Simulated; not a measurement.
# B2H2, PBE: a self-consistent calculation at fixed positions

Program: an electronic-structure code (development build), plane waves with its own PAW datasets. The cell is a known structure type with other elements put in, then strained and with its atoms displaced. It was generated, and needn't be a real material.

## Input

Lengths are in Å, energies in eV and positions fractional. Keys for the starting density, mixing and convergence are left out.

```yaml
crystal:
  lattice:
    - [3.205681, -0.089665, 0.028879]
    - [-1.680493, 2.838569, -1.1e-05]
    - [0.040717, 0.023491, 4.440391]
  atoms:
    - { symbol: B, position: [0.31579, 0.657161, 0.077439] }
    - { symbol: B, position: [0.703847, 0.362057, 0.895387] }
    - { symbol: H, position: [0.310065, 0.607005, 0.343786] }
    - { symbol: H, position: [0.679625, 0.325844, 0.674942] }
kpoints:
  mp_grid: { grid: [7, 6, 4], shift: [0.5, 0.0, 0.0] }
magnetization:
  spin_polarized: false
scf:
  occupations: { method: fermi_dirac, width: 0.0422 }
  lower_state_search: "off"
hamiltonian:
  pseudopotentials: { kind: paw }
  xc: pbe
basis:
  ecutwfc: 420
```

## Result

- Free energy: -339.8466 eV per cell, -84.9617 eV per atom (its zero depends on the PAW datasets)
- Energy extrapolated to zero smearing: -339.8461 eV per cell
- Valence electrons: 8
- k-points at the start of the run: 86
- Spin: not polarised

Electrons near each atom are the smooth valence density's integral over a sphere (radii in Å: B 1.15, H 0.66). The spheres may overlap, only waves up to 11 Å⁻¹ are summed, and the values aren't ionic charges.

| Atom | Electrons |
|---|---|
| B 1 | 2.73 |
| B 2 | 2.97 |
| H 3 | 0.79 |
| H 4 | 0.99 |

Long-wave Fourier components of the smooth valence density, as its integral over the cell times exp(-iG·r), in electrons:

| h k l | d, Å | Re | Im |
|---|---|---|---|
| 0 0 1 | 4.440 | 2.47 | 0.34 |
| 1 -1 0 | 2.846 | -1.97 | 0.07 |
| 0 1 0 | 2.790 | -2.30 | -0.14 |
| 1 0 0 | 2.712 | -1.23 | 0.08 |
| 1 -1 1 | 2.408 | 1.18 | -0.31 |
| 1 -1 -1 | 2.385 | -2.20 | 0.27 |
| 0 1 1 | 2.374 | 1.04 | 0.17 |
| 0 1 -1 | 2.351 | -1.99 | 0.12 |
| 1 0 1 | 2.337 | -1.85 | -0.05 |
| 1 0 -1 | 2.293 | 1.58 | 0.06 |
| 0 0 2 | 2.220 | -0.25 | 0.15 |
| 1 -1 2 | 1.760 | -0.12 | 0.13 |
| 0 1 2 | 1.747 | 0.01 | 0.11 |
| 1 -1 -2 | 1.741 | 0.45 | 0.04 |

This state isn't known to be the ground state.
